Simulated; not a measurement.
# O12Pd2Zn6, r2SCAN: a self-consistent calculation at fixed positions

Program: an electronic-structure code (development build), plane waves with its own PAW datasets. The cell is disordered. It was generated, and needn't be a real material.

## Input

Lengths are in Å, energies in eV and positions fractional. Keys for the starting density, mixing and convergence are left out.

```yaml
crystal:
  lattice:
    - [6.018119, 1.369461, -0.99628]
    - [-0.417968, 5.515064, 0.56515]
    - [0.040656, -1.682958, 6.127529]
  atoms:
    - { symbol: O, position: [0.231157, 0.270567, 0.750077] }
    - { symbol: O, position: [0.106761, 0.269138, 0.450015] }
    - { symbol: O, position: [0.407105, 0.246518, 0.554702] }
    - { symbol: O, position: [0.296379, 0.006205, 0.891242] }
    - { symbol: Pd, position: [0.627154, 0.157352, 0.056047] }
    - { symbol: Pd, position: [0.39691, 0.604774, 0.954773] }
    - { symbol: Zn, position: [0.330342, 0.009279, 0.242028] }
    - { symbol: Zn, position: [0.715395, 0.767629, 0.277173] }
    - { symbol: O, position: [0.66707, 0.066061, 0.542712] }
    - { symbol: O, position: [0.868184, 0.102413, 0.38413] }
    - { symbol: O, position: [0.824897, 0.423239, 0.396263] }
    - { symbol: O, position: [0.196914, 0.535875, 0.612503] }
    - { symbol: Zn, position: [0.16459, 0.90489, 0.545915] }
    - { symbol: Zn, position: [0.413592, 0.549391, 0.37412] }
    - { symbol: Zn, position: [0.819568, 0.591549, 0.733423] }
    - { symbol: Zn, position: [0.936498, 0.148001, 0.816995] }
    - { symbol: O, position: [0.996363, 0.185953, 0.170553] }
    - { symbol: O, position: [0.503625, 0.820221, 0.714707] }
    - { symbol: O, position: [0.999301, 0.514062, 0.136705] }
    - { symbol: O, position: [0.018128, 0.84262, 0.184004] }
kpoints:
  mp_grid: { grid: [3, 4, 3], shift: [0.5, 0.5, 0.5] }
magnetization:
  spin_polarized: false
scf:
  occupations: { method: fermi_dirac, width: 0.0131 }
  lower_state_search: "off"
hamiltonian:
  pseudopotentials: { kind: paw }
  xc: r2scan
basis:
  ecutwfc: 500
```

## Result

- Free energy: -40702.3728 eV per cell, -2035.1186 eV per atom (its zero depends on the PAW datasets)
- Energy extrapolated to zero smearing: -40702.3690 eV per cell
- Valence electrons: 180
- k-points at the start of the run: 18
- Spin: not polarised

Electrons near each atom are the smooth valence density's integral over a sphere (radii in Å: O 0.95, Pd 1.40, Zn 1.40). The spheres may overlap, only waves up to 11 Å⁻¹ are summed, and the values aren't ionic charges.

| Atom | Electrons |
|---|---|
| O 1 | 5.50 |
| O 2 | 5.49 |
| O 3 | 5.49 |
| O 4 | 5.52 |
| Pd 5 | 17.14 |
| Pd 6 | 17.14 |
| Zn 7 | 11.37 |
| Zn 8 | 11.37 |
| O 9 | 5.44 |
| O 10 | 5.53 |
| O 11 | 5.50 |
| O 12 | 5.55 |
| Zn 13 | 11.46 |
| Zn 14 | 11.12 |
| Zn 15 | 10.91 |
| Zn 16 | 11.21 |
| O 17 | 5.52 |
| O 18 | 5.48 |
| O 19 | 5.39 |
| O 20 | 5.50 |

Long-wave Fourier components of the smooth valence density, as its integral over the cell times exp(-iG·r), in electrons:

| h k l | d, Å | Re | Im |
|---|---|---|---|
| 0 0 1 | 6.155 | -2.29 | -8.03 |
| 1 0 0 | 6.089 | -5.80 | -7.01 |
| 0 1 0 | 5.457 | 9.36 | -5.29 |
| 1 0 -1 | 4.805 | -20.0 | 3.73 |
| 0 1 -1 | 4.408 | -0.80 | 5.80 |
| 1 1 0 | 4.278 | 9.61 | -10.6 |
| 1 1 -1 | 4.001 | 2.79 | 4.56 |
| 1 0 1 | 3.971 | -2.57 | 8.17 |
| 1 -1 0 | 3.879 | -0.39 | 12.5 |
| 0 1 1 | 3.821 | 3.64 | -9.63 |
| 1 -1 -1 | 3.309 | -7.51 | 4.52 |
| 1 -1 1 | 3.255 | -14.3 | 6.46 |
| 1 1 1 | 3.168 | 12.0 | 3.38 |
| 0 0 2 | 3.078 | -4.76 | 1.65 |

This state isn't known to be the ground state.
